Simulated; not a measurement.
# Sn2Sb2B6Si, r2SCAN: a self-consistent calculation at fixed positions

Program: an electronic-structure code (development build), plane waves with its own PAW datasets. The cell is a stack of two films. It was generated, and needn't be a real material.

## Input

Lengths are in Å, energies in eV and positions fractional. Keys for the starting density, mixing and convergence are left out.

```yaml
crystal:
  lattice:
    - [3.847902, 0.014911, 0.003449]
    - [-0.014911, -3.779136, 0.012005]
    - [0.010269, -0.035744, 11.354325]
  atoms:
    - { symbol: Sn, position: [0.664147, 0.091974, 0.07535] }
    - { symbol: Sn, position: [0.653097, 0.077123, 0.327894] }
    - { symbol: Sb, position: [0.174646, 0.598095, 0.193125] }
    - { symbol: Sb, position: [0.169753, 0.600442, 0.447278] }
    - { symbol: B, position: [0.358418, 0.231654, 0.810083] }
    - { symbol: B, position: [0.046732, 0.519946, 0.796711] }
    - { symbol: B, position: [0.377853, 0.826234, 0.803751] }
    - { symbol: B, position: [0.641433, 0.540363, 0.807901] }
    - { symbol: B, position: [0.342643, 0.537265, 0.682258] }
    - { symbol: B, position: [0.355157, 0.525915, 0.929135] }
    - { symbol: Si, position: [0.859634, 0.050222, 0.599108] }
kpoints:
  mp_grid: { grid: [5, 5, 2], shift: [0.0, 0.5, 0.5] }
magnetization:
  spin_polarized: false
scf:
  occupations: { method: fermi_dirac }
  lower_state_search: "off"
hamiltonian:
  pseudopotentials: { kind: paw }
  xc: r2scan
basis:
  ecutwfc: 500
```

## Result

- Free energy: -26643.4513 eV per cell, -2422.1319 eV per atom (its zero depends on the PAW datasets)
- Energy extrapolated to zero smearing: -26643.3743 eV per cell
- Valence electrons: 80
- k-points at the start of the run: 25
- Spin: not polarised

Electrons near each atom are the smooth valence density's integral over a sphere (radii in Å: Sn 1.40, Sb 1.40, B 1.15, Si 1.40). The spheres may overlap, only waves up to 11 Å⁻¹ are summed, and the values aren't ionic charges.

| Atom | Electrons |
|---|---|
| Sn 1 | 12.21 |
| Sn 2 | 12.36 |
| Sb 3 | 13.23 |
| Sb 4 | 13.20 |
| B 5 | 3.87 |
| B 6 | 3.68 |
| B 7 | 3.93 |
| B 8 | 4.04 |
| B 9 | 3.01 |
| B 10 | 2.96 |
| Si 11 | 2.78 |

Long-wave Fourier components of the smooth valence density, as its integral over the cell times exp(-iG·r), in electrons:

| h k l | d, Å | Re | Im |
|---|---|---|---|
| 0 0 1 | 11.354 | -0.63 | -19.2 |
| 0 0 2 | 5.677 | -6.07 | 3.47 |
| 1 0 0 | 3.848 | -3.68 | -5.79 |
| 0 0 3 | 3.785 | -7.86 | -13.4 |
| 0 1 0 | 3.779 | -4.95 | 3.17 |
| 1 0 1 | 3.646 | -4.99 | 5.10 |
| 1 0 -1 | 3.642 | -8.91 | 8.13 |
| 0 1 1 | 3.592 | 5.68 | -9.72 |
| 0 1 -1 | 3.579 | 4.54 | -1.28 |
| 1 0 2 | 3.188 | 3.33 | -0.76 |
| 1 0 -2 | 3.182 | 0.40 | 4.20 |
| 0 1 2 | 3.155 | 1.09 | -2.30 |
| 0 1 -2 | 3.137 | 2.57 | 0.62 |
| 0 0 4 | 2.838 | -2.17 | -1.24 |

This state isn't known to be the ground state.
